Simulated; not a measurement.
# Na6Al2P4, a composed functional: a self-consistent calculation at fixed positions

Program: an electronic-structure code (development build), plane waves with its own PAW datasets. The cell is a slab in vacuum. It was generated, and needn't be a real material.

## Input

Lengths are in Å, energies in eV and positions fractional. Keys for the starting density, mixing and convergence are left out.

```yaml
crystal:
  lattice:
    - [8.115068, 0.0, 0.0]
    - [-2.337765, 5.677272, 0.0]
    - [0.0, 0.0, 21.80767418]
  atoms:
    - { symbol: Na, position: [0.237176, 0.396117, 0.5497147] }
    - { symbol: Na, position: [0.301674, 0.889552, 0.55947822] }
    - { symbol: Al, position: [0.077001, 0.251486, 0.41515127] }
    - { symbol: Al, position: [0.069632, 0.808133, 0.4187068] }
    - { symbol: P, position: [0.314013, 0.14472, 0.44139124] }
    - { symbol: P, position: [0.863126, 0.928341, 0.38977105] }
    - { symbol: P, position: [0.999779, 0.521525, 0.4986129] }
    - { symbol: P, position: [0.562424, 0.771033, 0.61022895] }
    - { symbol: Na, position: [0.709277, 0.379633, 0.41788888] }
    - { symbol: Na, position: [0.434499, 0.719772, 0.41390235] }
    - { symbol: Na, position: [0.734776, 0.366378, 0.59720122] }
    - { symbol: Na, position: [0.844312, 0.953098, 0.51462026] }
kpoints:
  mp_grid: { grid: [3, 3, 1], shift: [0.5, 0.0, 0.0] }
magnetization:
  spin_polarized: false
scf:
  occupations: { method: cold, width: 0.0302 }
  lower_state_search: "off"
hamiltonian:
  pseudopotentials: { kind: paw }
  xc: { exchange: r2scan, correlation: pbe }
efield:
  axis: 3
  dipole_correction: true
basis:
  ecutwfc: 500
```

## Result

- Free energy: -13051.1885 eV per cell, -1087.5990 eV per atom (its zero depends on the PAW datasets)
- Energy extrapolated to zero smearing: -13051.1887 eV per cell
- Valence electrons: 80
- k-points at the start of the run: 5
- Spin: not polarised

Electrons near each atom are the smooth valence density's integral over a sphere (radii in Å: Na 1.40, Al 1.40, P 1.39). The spheres may overlap, only waves up to 11 Å⁻¹ are summed, and the values aren't ionic charges.

| Atom | Electrons |
|---|---|
| Na 1 | 8.32 |
| Na 2 | 8.29 |
| Al 3 | 2.28 |
| Al 4 | 2.40 |
| P 5 | 4.58 |
| P 6 | 4.76 |
| P 7 | 4.51 |
| P 8 | 4.10 |
| Na 9 | 8.21 |
| Na 10 | 8.14 |
| Na 11 | 8.14 |
| Na 12 | 8.29 |

Long-wave Fourier components of the smooth valence density, as the integral over the cell of the density times exp(-iG·r), in electrons:

| h k l | d, Å | Re | Im |
|---|---|---|---|
| 0 0 1 | 21.808 | -70.4 | -1.71 |
| 0 0 2 | 10.904 | 46.0 | 2.11 |
| 1 0 0 | 7.504 | -2.57 | 2.86 |
| 0 0 3 | 7.269 | -16.4 | -0.53 |
| 1 0 1 | 7.096 | 1.98 | -3.01 |
| 1 0 -1 | 7.096 | 0.29 | 0.86 |
| 1 0 2 | 6.181 | 0.39 | -1.30 |
| 1 0 -2 | 6.181 | 4.99 | -4.91 |
| 1 -1 0 | 5.688 | -3.70 | 3.94 |
| 0 1 0 | 5.677 | -1.81 | 2.22 |
| 1 -1 1 | 5.504 | 3.18 | -7.21 |
| 1 -1 -1 | 5.504 | 3.16 | -0.05 |
| 0 1 1 | 5.494 | 2.67 | -3.17 |
| 0 0 4 | 5.452 | -8.10 | -2.76 |

This state isn't known to be the ground state.
